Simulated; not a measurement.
# Ni2In4S8, a composed functional: a self-consistent calculation at fixed positions

Program: an electronic-structure code (development build), plane waves with its own PAW datasets. The cell is a known structure type with other elements put in, at an estimated volume. It was generated, and needn't be a real material.

## Input

Lengths are in Å, energies in eV and positions fractional. Keys for the starting density, mixing and convergence are left out.

```yaml
crystal:
  lattice:
    - [0.0, 5.356634, 5.356634]
    - [5.356634, 0.0, 5.356634]
    - [5.356634, 5.356634, 0.0]
  atoms:
    - { symbol: Ni, position: [0.0, 0.0, 0.0] }
    - { symbol: Ni, position: [0.25, 0.25, 0.25] }
    - { symbol: In, position: [0.625, 0.625, 0.625] }
    - { symbol: In, position: [0.125, 0.625, 0.625] }
    - { symbol: In, position: [0.625, 0.625, 0.125] }
    - { symbol: In, position: [0.625, 0.125, 0.625] }
    - { symbol: S, position: [0.384, 0.384, 0.384] }
    - { symbol: S, position: [0.402, 0.866, 0.866] }
    - { symbol: S, position: [0.384, 0.384, 0.848] }
    - { symbol: S, position: [0.866, 0.402, 0.866] }
    - { symbol: S, position: [0.848, 0.384, 0.384] }
    - { symbol: S, position: [0.866, 0.866, 0.866] }
    - { symbol: S, position: [0.384, 0.848, 0.384] }
    - { symbol: S, position: [0.866, 0.866, 0.402] }
kpoints:
  mp_grid: { grid: [3, 3, 3], shift: [0.0, 0.0, 0.0] }
magnetization:
  spin_polarized: false
scf:
  occupations: { method: fermi_dirac }
  lower_state_search: "off"
hamiltonian:
  pseudopotentials: { kind: paw }
  xc: { exchange: r2scan, correlation: pbe }
total_charge: -1
basis:
  ecutwfc: 500
```

## Result

- Free energy: -41382.7438 eV per cell, -2955.9103 eV per atom (its zero depends on the PAW datasets)
- Energy extrapolated to zero smearing: -41382.5119 eV per cell
- Valence electrons: 137
- k-points at the start of the run: 4
- Spin: not polarised

Electrons near each atom are the smooth valence density's integral over a sphere (radii in Å: Ni 1.38, In 1.40, S 1.32). The spheres may overlap, only waves up to 11 Å⁻¹ are summed, and the values aren't ionic charges.

| Atom | Electrons |
|---|---|
| Ni 1 | 17.14 |
| Ni 2 | 17.14 |
| In 3 | 11.46 |
| In 4 | 11.46 |
| In 5 | 11.46 |
| In 6 | 11.46 |
| S 7 | 5.43 |
| S 8 | 5.43 |
| S 9 | 5.43 |
| S 10 | 5.43 |
| S 11 | 5.43 |
| S 12 | 5.43 |
| S 13 | 5.43 |
| S 14 | 5.43 |

Long-wave Fourier components of the smooth valence density, as its integral over the cell times exp(-iG·r), in electrons:

| h k l | d, Å | Re | Im |
|---|---|---|---|
| 0 0 1 | 6.185 | -1.38 | 1.38 |
| 0 1 0 | 6.185 | -1.38 | 1.38 |
| 1 0 0 | 6.185 | -1.38 | 1.38 |
| 1 1 1 | 6.185 | -1.38 | -1.38 |
| 1 2 1 | 3.788 | 30.1 | 0.00 |
| 2 1 1 | 3.788 | 30.1 | 0.00 |
| 0 1 -1 | 3.788 | 30.1 | 0.00 |
| 1 0 -1 | 3.788 | 30.1 | 0.00 |
| 1 1 2 | 3.788 | 30.1 | 0.00 |
| 1 -1 0 | 3.788 | 30.1 | 0.00 |
| 0 1 2 | 3.230 | 24.8 | 24.8 |
| 0 2 1 | 3.230 | 24.8 | 24.8 |
| 1 0 2 | 3.230 | 24.8 | 24.8 |
| 1 2 2 | 3.230 | 24.8 | -24.8 |

This state isn't known to be the ground state.
